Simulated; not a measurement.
# O6B2Ga2Li4, r2SCAN: a self-consistent calculation at fixed positions

Program: an electronic-structure code (development build), plane waves with its own PAW datasets. The cell is a known structure type with other elements put in, at an estimated volume. It was generated, and needn't be a real material.

## Input

Lengths are in Å, energies in eV and positions fractional. Keys for the starting density, mixing and convergence are left out.

```yaml
crystal:
  lattice:
    - [5.203903, 0.0, 0.0]
    - [0.0, 4.816226, 0.0]
    - [0.0, 0.0, 4.653544]
  atoms:
    - { symbol: O, position: [0.25, 0.9556, 0.6512] }
    - { symbol: O, position: [0.25, 0.5444, 0.6512] }
    - { symbol: O, position: [0.75, 0.0444, 0.3488] }
    - { symbol: O, position: [0.75, 0.4556, 0.3488] }
    - { symbol: B, position: [0.25, 0.75, 0.7817] }
    - { symbol: B, position: [0.75, 0.25, 0.2183] }
    - { symbol: O, position: [0.25, 0.75, 0.0279] }
    - { symbol: O, position: [0.75, 0.25, 0.9721] }
    - { symbol: Ga, position: [0.75, 0.75, 0.8694] }
    - { symbol: Ga, position: [0.25, 0.25, 0.1306] }
    - { symbol: Li, position: [0.482, 0.75, 0.3581] }
    - { symbol: Li, position: [0.018, 0.75, 0.3581] }
    - { symbol: Li, position: [0.982, 0.25, 0.6419] }
    - { symbol: Li, position: [0.518, 0.25, 0.6419] }
kpoints:
  mp_grid: { grid: [4, 4, 4], shift: [0.5, 0.5, 0.0] }
magnetization:
  spin_polarized: false
scf:
  occupations: { method: fermi_dirac, width: 0.0384 }
  lower_state_search: "off"
hamiltonian:
  pseudopotentials: { kind: paw }
  xc: r2scan
basis:
  ecutwfc: 500
```

## Result

- Free energy: -12125.2932 eV per cell, -866.0924 eV per atom (its zero depends on the PAW datasets)
- Energy extrapolated to zero smearing: -12125.2932 eV per cell
- Valence electrons: 80
- k-points at the start of the run: 12
- Spin: not polarised

Electrons near each atom are the smooth valence density's integral over a sphere (radii in Å: O 0.95, B 1.15, Ga 1.40, Li 1.40). The spheres may overlap, only waves up to 11 Å⁻¹ are summed, and the values aren't ionic charges.

| Atom | Electrons |
|---|---|
| O 1 | 6.19 |
| O 2 | 6.19 |
| O 3 | 6.19 |
| O 4 | 6.19 |
| B 5 | 9.03 |
| B 6 | 9.03 |
| O 7 | 6.19 |
| O 8 | 6.19 |
| Ga 9 | 11.76 |
| Ga 10 | 11.76 |
| Li 11 | 3.80 |
| Li 12 | 3.80 |
| Li 13 | 3.80 |
| Li 14 | 3.80 |

Long-wave Fourier components of the smooth valence density, as its integral over the cell times exp(-iG·r), in electrons:

| h k l | d, Å | Re | Im |
|---|---|---|---|
| 0 0 1 | 4.654 | 7.64 | 0.00 |
| 1 1 0 | 3.535 | -0.10 | 0.00 |
| 1 -1 0 | 3.535 | 0.10 | 0.00 |
| 1 0 1 | 3.469 | 2.41 | 0.00 |
| 1 0 -1 | 3.469 | -2.41 | 0.00 |
| 0 1 1 | 3.347 | -13.2 | 0.00 |
| 0 1 -1 | 3.347 | 13.2 | 0.00 |
| 1 1 1 | 2.815 | -6.11 | 0.00 |
| 1 1 -1 | 2.815 | -6.11 | 0.00 |
| 1 -1 1 | 2.815 | 6.11 | 0.00 |
| 1 -1 -1 | 2.815 | 6.11 | 0.00 |
| 2 0 0 | 2.602 | -37.2 | 0.00 |
| 0 2 0 | 2.408 | -18.8 | 0.00 |
| 0 0 2 | 2.327 | -1.93 | 0.00 |

This state isn't known to be the ground state.
